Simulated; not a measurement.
# Fe2B2As6, PBE: a self-consistent calculation at fixed positions

Program: an electronic-structure code (development build), plane waves with its own PAW datasets. The cell is a known structure type with other elements put in, then strained and with its atoms displaced. It was generated, and needn't be a real material.

## Input

Lengths are in Å, energies in eV and positions fractional. Keys for the starting density, mixing and convergence are left out.

```yaml
crystal:
  lattice:
    - [5.864282, -0.071143, 0.005131]
    - [-2.993753, 5.171798, -0.056943]
    - [0.046431, -3.489696, 6.249401]
  atoms:
    - { symbol: Fe, position: [0.998786, 0.990925, 0.009239] }
    - { symbol: Fe, position: [0.465355, 0.968617, 0.47914] }
    - { symbol: B, position: [0.250921, 0.502069, 0.739719] }
    - { symbol: B, position: [0.740141, 0.492455, 0.242748] }
    - { symbol: As, position: [0.549555, 0.49877, 0.752995] }
    - { symbol: As, position: [0.236278, 0.766607, 0.741627] }
    - { symbol: As, position: [0.952821, 0.193485, 0.744408] }
    - { symbol: As, position: [0.453475, 0.49297, 0.259517] }
    - { symbol: As, position: [0.742828, 0.218331, 0.252996] }
    - { symbol: As, position: [0.041724, 0.797616, 0.251907] }
kpoints:
  mp_grid: { grid: [4, 4, 3], shift: [0.5, 0.5, 0.5] }
magnetization:
  spin_polarized: false
scf:
  occupations: { method: methfessel_paxton, width: 0.0772 }
  lower_state_search: "off"
hamiltonian:
  pseudopotentials: { kind: paw }
  xc: pbe
basis:
  ecutwfc: 420
```

## Result

- Free energy: -38398.8159 eV per cell, -3839.8816 eV per atom (its zero depends on the PAW datasets)
- Energy extrapolated to zero smearing: -38398.8173 eV per cell
- Valence electrons: 128
- k-points at the start of the run: 24
- Spin: not polarised

Electrons near each atom are the smooth valence density's integral over a sphere (radii in Å: Fe 1.40, B 1.15, As 1.40). The spheres may overlap, only waves up to 11 Å⁻¹ are summed, and the values aren't ionic charges.

| Atom | Electrons |
|---|---|
| Fe 1 | 15.45 |
| Fe 2 | 15.46 |
| B 3 | 4.28 |
| B 4 | 4.37 |
| As 5 | 14.25 |
| As 6 | 14.46 |
| As 7 | 14.16 |
| As 8 | 14.40 |
| As 9 | 14.36 |
| As 10 | 14.35 |

Long-wave Fourier components of the smooth valence density, as its integral over the cell times exp(-iG·r), in electrons:

| h k l | d, Å | Re | Im |
|---|---|---|---|
| 0 0 1 | 6.212 | -2.08 | -2.79 |
| 0 1 -1 | 4.977 | 1.82 | 1.10 |
| 1 -1 0 | 4.945 | 0.55 | -2.31 |
| 1 0 0 | 4.854 | 0.84 | -2.24 |
| 1 -1 1 | 4.527 | 9.58 | -0.02 |
| 0 1 0 | 4.457 | 9.65 | 3.14 |
| 1 0 -1 | 4.450 | 12.2 | 1.27 |
| 0 1 -2 | 3.487 | 38.9 | 3.16 |
| 1 -1 -1 | 3.433 | 40.1 | -1.91 |
| 1 0 1 | 3.405 | 36.2 | 5.75 |
| 0 0 2 | 3.106 | -41.7 | 1.79 |
| 1 -1 2 | 3.035 | 0.46 | -1.87 |
| 1 0 -2 | 3.010 | 0.45 | 3.39 |
| 1 -2 1 | 2.987 | -4.68 | -1.31 |

This state isn't known to be the ground state.
